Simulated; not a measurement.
# Th4Se8, r2SCAN: a self-consistent calculation at fixed positions

Program: an electronic-structure code (development build), plane waves with its own PAW datasets. The cell is a known structure type with other elements put in, then strained and with its atoms displaced. It was generated, and needn't be a real material.

## Input

Lengths are in Å, energies in eV and positions fractional. Keys for the starting density, mixing and convergence are left out.

```yaml
crystal:
  lattice:
    - [9.027674, -0.025802, -0.047993]
    - [-0.021748, 7.711701, 0.018064]
    - [-0.023765, 0.010613, 4.417247]
  atoms:
    - { symbol: Th, position: [0.1232, 0.251055, 0.29174] }
    - { symbol: Th, position: [0.871016, 0.765715, 0.743163] }
    - { symbol: Th, position: [0.620697, 0.252649, 0.766895] }
    - { symbol: Th, position: [0.369695, 0.756496, 0.259579] }
    - { symbol: Se, position: [0.054302, 0.845418, 0.243813] }
    - { symbol: Se, position: [0.931258, 0.152047, 0.757762] }
    - { symbol: Se, position: [0.566158, 0.636827, 0.719664] }
    - { symbol: Se, position: [0.439619, 0.357287, 0.244678] }
    - { symbol: Se, position: [0.82883, 0.453636, 0.264185] }
    - { symbol: Se, position: [0.181414, 0.557662, 0.764483] }
    - { symbol: Se, position: [0.319587, 0.017675, 0.747624] }
    - { symbol: Se, position: [0.677845, 0.963295, 0.264294] }
kpoints:
  mp_grid: { grid: [2, 3, 4], shift: [0.0, 0.5, 0.5] }
magnetization:
  spin_polarized: false
scf:
  occupations: { method: gaussian, width: 0.1668 }
  lower_state_search: "off"
hamiltonian:
  pseudopotentials: { kind: paw }
  xc: r2scan
basis:
  ecutwfc: 500
```

## Result

- Free energy: -96826.7641 eV per cell, -8068.8970 eV per atom (its zero depends on the PAW datasets)
- Energy extrapolated to zero smearing: -96826.7641 eV per cell
- Valence electrons: 176
- k-points at the start of the run: 12
- Spin: not polarised

Electrons near each atom are the smooth valence density's integral over a sphere (radii in Å: Th 1.40, Se 1.40). The spheres may overlap, only waves up to 11 Å⁻¹ are summed, and the values aren't ionic charges.

| Atom | Electrons |
|---|---|
| Th 1 | 8.40 |
| Th 2 | 8.46 |
| Th 3 | 8.44 |
| Th 4 | 8.45 |
| Se 5 | 15.31 |
| Se 6 | 15.29 |
| Se 7 | 15.27 |
| Se 8 | 15.28 |
| Se 9 | 15.08 |
| Se 10 | 15.09 |
| Se 11 | 15.13 |
| Se 12 | 15.10 |

Long-wave Fourier components of the smooth valence density, as the integral over the cell of the density times exp(-iG·r), in electrons:

| h k l | d, Å | Re | Im |
|---|---|---|---|
| 1 0 0 | 9.027 | 0.53 | 1.11 |
| 0 1 0 | 7.712 | 0.18 | 2.54 |
| 1 -1 0 | 5.880 | 4.00 | -0.20 |
| 1 1 0 | 5.847 | 12.4 | 0.84 |
| 2 0 0 | 4.514 | 4.84 | 1.85 |
| 0 0 1 | 4.417 | -4.03 | 0.01 |
| 1 0 -1 | 3.984 | -7.84 | -1.49 |
| 1 0 1 | 3.951 | 11.7 | -3.23 |
| 2 -1 0 | 3.905 | -17.5 | 3.72 |
| 2 1 0 | 3.886 | 12.9 | -0.80 |
| 0 2 0 | 3.856 | 7.35 | 2.98 |
| 0 1 1 | 3.841 | -1.57 | -0.68 |
| 0 1 -1 | 3.825 | 2.74 | -2.25 |
| 1 -2 0 | 3.553 | -1.63 | 0.71 |

This state isn't known to be the ground state.
